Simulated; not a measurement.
# O4BrPrBi2, a composed functional: a self-consistent calculation at fixed positions

Program: an electronic-structure code (development build), plane waves with its own PAW datasets. The cell is a known structure type with other elements put in, at an estimated volume. It was generated, and needn't be a real material.

## Input

Lengths are in Å, energies in eV and positions fractional. Keys for the starting density, mixing and convergence are left out.

```yaml
crystal:
  lattice:
    - [3.901175, 0.0, 0.0]
    - [0.0, 3.901175, 0.0]
    - [0.0, 0.0, 9.184655]
  atoms:
    - { symbol: O, position: [0.5, 0.0, 0.847] }
    - { symbol: O, position: [0.0, 0.5, 0.847] }
    - { symbol: O, position: [0.5, 0.0, 0.153] }
    - { symbol: O, position: [0.0, 0.5, 0.153] }
    - { symbol: Br, position: [0.0, 0.0, 0.5] }
    - { symbol: Pr, position: [0.0, 0.0, 0.0] }
    - { symbol: Bi, position: [0.5, 0.5, 0.7265] }
    - { symbol: Bi, position: [0.5, 0.5, 0.2735] }
kpoints:
  mp_grid: { grid: [5, 5, 2], shift: [0.0, 0.0, 0.0] }
magnetization:
  spin_polarized: false
scf:
  occupations: { method: fermi_dirac, width: 0.0518 }
  lower_state_search: "off"
hamiltonian:
  pseudopotentials: { kind: paw }
  xc: { exchange: { pbe: 0.51, rpw86: 0.49 }, correlation: pbesol }
basis:
  ecutwfc: 420
```

## Result

- Free energy: -36982.5595 eV per cell, -4622.8199 eV per atom (its zero depends on the PAW datasets)
- Energy extrapolated to zero smearing: -36982.4637 eV per cell
- Valence electrons: 74
- k-points at the start of the run: 12
- Spin: not polarised

Electrons near each atom are the smooth valence density's integral over a sphere (radii in Å: O 0.95, Br 1.40, Pr 1.40, Bi 1.40). The spheres may overlap, only waves up to 11 Å⁻¹ are summed, and the values aren't ionic charges.

| Atom | Electrons |
|---|---|
| O 1 | 5.71 |
| O 2 | 5.71 |
| O 3 | 5.71 |
| O 4 | 5.71 |
| Br 5 | 6.07 |
| Pr 6 | 10.50 |
| Bi 7 | 12.73 |
| Bi 8 | 12.73 |

Long-wave Fourier components of the smooth valence density, as its integral over the cell times exp(-iG·r), in electrons:

| h k l | d, Å | Re | Im |
|---|---|---|---|
| 0 0 1 | 9.185 | 14.6 | 0.00 |
| 0 0 2 | 4.592 | -14.7 | 0.00 |
| 0 1 0 | 3.901 | -7.74 | 0.00 |
| 1 0 0 | 3.901 | -7.74 | 0.00 |
| 0 1 1 | 3.591 | 6.06 | 0.00 |
| 0 1 -1 | 3.591 | 6.06 | 0.00 |
| 1 0 1 | 3.591 | 6.06 | 0.00 |
| 1 0 -1 | 3.591 | 6.06 | 0.00 |
| 0 0 3 | 3.062 | -8.09 | 0.00 |
| 0 1 2 | 2.973 | 23.2 | 0.00 |
| 0 1 -2 | 2.973 | 23.2 | 0.00 |
| 1 0 2 | 2.973 | 23.2 | 0.00 |
| 1 0 -2 | 2.973 | 23.2 | 0.00 |
| 1 1 0 | 2.759 | 4.55 | 0.00 |

This state isn't known to be the ground state.
